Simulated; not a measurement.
# TiN5H15, r2SCAN: a self-consistent calculation at fixed positions

Program: an electronic-structure code (development build), plane waves with its own PAW datasets. The system is an isolated atom, molecule or cluster in a periodic box.

## Input

Lengths are in Å, energies in eV and positions fractional. Keys for the starting density, mixing and convergence are left out.

```yaml
crystal:
  lattice:
    - [12.439064, 0.0, 0.0]
    - [0.0, 12.308405, 0.0]
    - [0.0, 0.0, 11.621238]
  atoms:
    - { symbol: Ti, position: [0.490944407, 0.501216421, 0.526046613], spin: 1 }
    - { symbol: "N", position: [0.464264786, 0.656689595, 0.619340285] }
    - { symbol: H, position: [0.529980737, 0.714632285, 0.636469779] }
    - { symbol: H, position: [0.413687574, 0.707370944, 0.581904726] }
    - { symbol: H, position: [0.422480687, 0.64462699, 0.697758413] }
    - { symbol: "N", position: [0.535054531, 0.353645296, 0.62390129] }
    - { symbol: H, position: [0.611297264, 0.340642304, 0.637235033] }
    - { symbol: H, position: [0.499067925, 0.347779181, 0.694058809] }
    - { symbol: H, position: [0.513115774, 0.285367715, 0.58211329] }
    - { symbol: "N", position: [0.499512307, 0.506642614, 0.345891922] }
    - { symbol: H, position: [0.568087996, 0.523825962, 0.302241587] }
    - { symbol: H, position: [0.463011411, 0.430037575, 0.303767821] }
    - { symbol: H, position: [0.442098529, 0.557147796, 0.30878943] }
    - { symbol: "N", position: [0.673012234, 0.54969689, 0.523771874] }
    - { symbol: H, position: [0.717629777, 0.500630038, 0.59056426] }
    - { symbol: H, position: [0.707942898, 0.512225594, 0.463379528] }
    - { symbol: H, position: [0.690850469, 0.630798301, 0.528306213] }
    - { symbol: "N", position: [0.325085065, 0.457420929, 0.536045031] }
    - { symbol: H, position: [0.307058156, 0.412985486, 0.593514685] }
    - { symbol: H, position: [0.282370223, 0.533120225, 0.537549285] }
    - { symbol: H, position: [0.303400785, 0.416675953, 0.45698013] }
kpoints:
  mp_grid: { grid: [1, 1, 1], shift: [0.0, 0.0, 0.0] }
magnetization:
  spin_polarized: true
scf:
  occupations: { method: fermi_dirac, width: 0.0129 }
hamiltonian:
  pseudopotentials: { kind: paw }
  xc: r2scan
basis:
  ecutwfc: 500
```

## Result

- Free energy: -4669.2770 eV per cell, -222.3465 eV per atom (its zero depends on the PAW datasets)
- Energy extrapolated to zero smearing: -4669.2770 eV per cell
- Valence electrons: 52
- k-points at the start of the run: 1
- Spin: collinear
- Total spin moment of the cell: about 2.0 μB

Electrons near each atom are the smooth valence density's integral over a sphere (radii in Å: Ti 1.40, N 1.02, H 0.66). The spheres may overlap, only waves up to 11 Å⁻¹ are summed, and the values aren't ionic charges. The spin moments are the program's own, from other spheres that don't overlap.

| Atom | Electrons | Spin moment, μB |
|---|---|---|
| Ti 1 | 11.06 | 1.27 |
| N 2 | 5.42 | 0.00 |
| H 3 | 0.81 | 0.01 |
| H 4 | 1.02 | 0.00 |
| H 5 | 0.88 | 0.00 |
| N 6 | 5.66 | 0.00 |
| H 7 | 1.04 | 0.00 |
| H 8 | 1.13 | 0.00 |
| H 9 | 0.98 | 0.00 |
| N 10 | 5.40 | -0.01 |
| H 11 | 0.96 | 0.01 |
| H 12 | 0.74 | 0.00 |
| H 13 | 0.92 | 0.00 |
| N 14 | 5.45 | 0.00 |
| H 15 | 0.78 | 0.00 |
| H 16 | 1.11 | 0.00 |
| H 17 | 0.94 | 0.00 |
| N 18 | 5.56 | -0.01 |
| H 19 | 1.23 | 0.00 |
| H 20 | 0.85 | 0.00 |
| H 21 | 0.84 | 0.00 |

Long-wave Fourier components of the smooth valence density, as its integral over the cell times exp(-iG·r), in electrons:

| h k l | d, Å | Re | Im |
|---|---|---|---|
| 1 0 0 | 12.439 | -39.9 | -1.01 |
| 0 1 0 | 12.308 | -41.5 | 0.85 |
| 0 0 1 | 11.621 | -40.3 | 8.73 |
| 1 1 0 | 8.749 | 30.3 | 0.18 |
| 1 -1 0 | 8.749 | 32.2 | 1.47 |
| 1 0 1 | 8.492 | 30.3 | -5.88 |
| 1 0 -1 | 8.492 | 29.7 | 7.17 |
| 0 1 1 | 8.450 | 33.2 | -4.41 |
| 0 1 -1 | 8.450 | 33.0 | 2.82 |
| 1 1 1 | 6.990 | -22.9 | 3.27 |
| 1 1 -1 | 6.990 | -22.1 | -3.28 |
| 1 -1 1 | 6.990 | -25.9 | -0.58 |
| 1 -1 -1 | 6.990 | -25.5 | -1.70 |
| 2 0 0 | 6.220 | 19.3 | 1.65 |

This state isn't known to be the ground state.
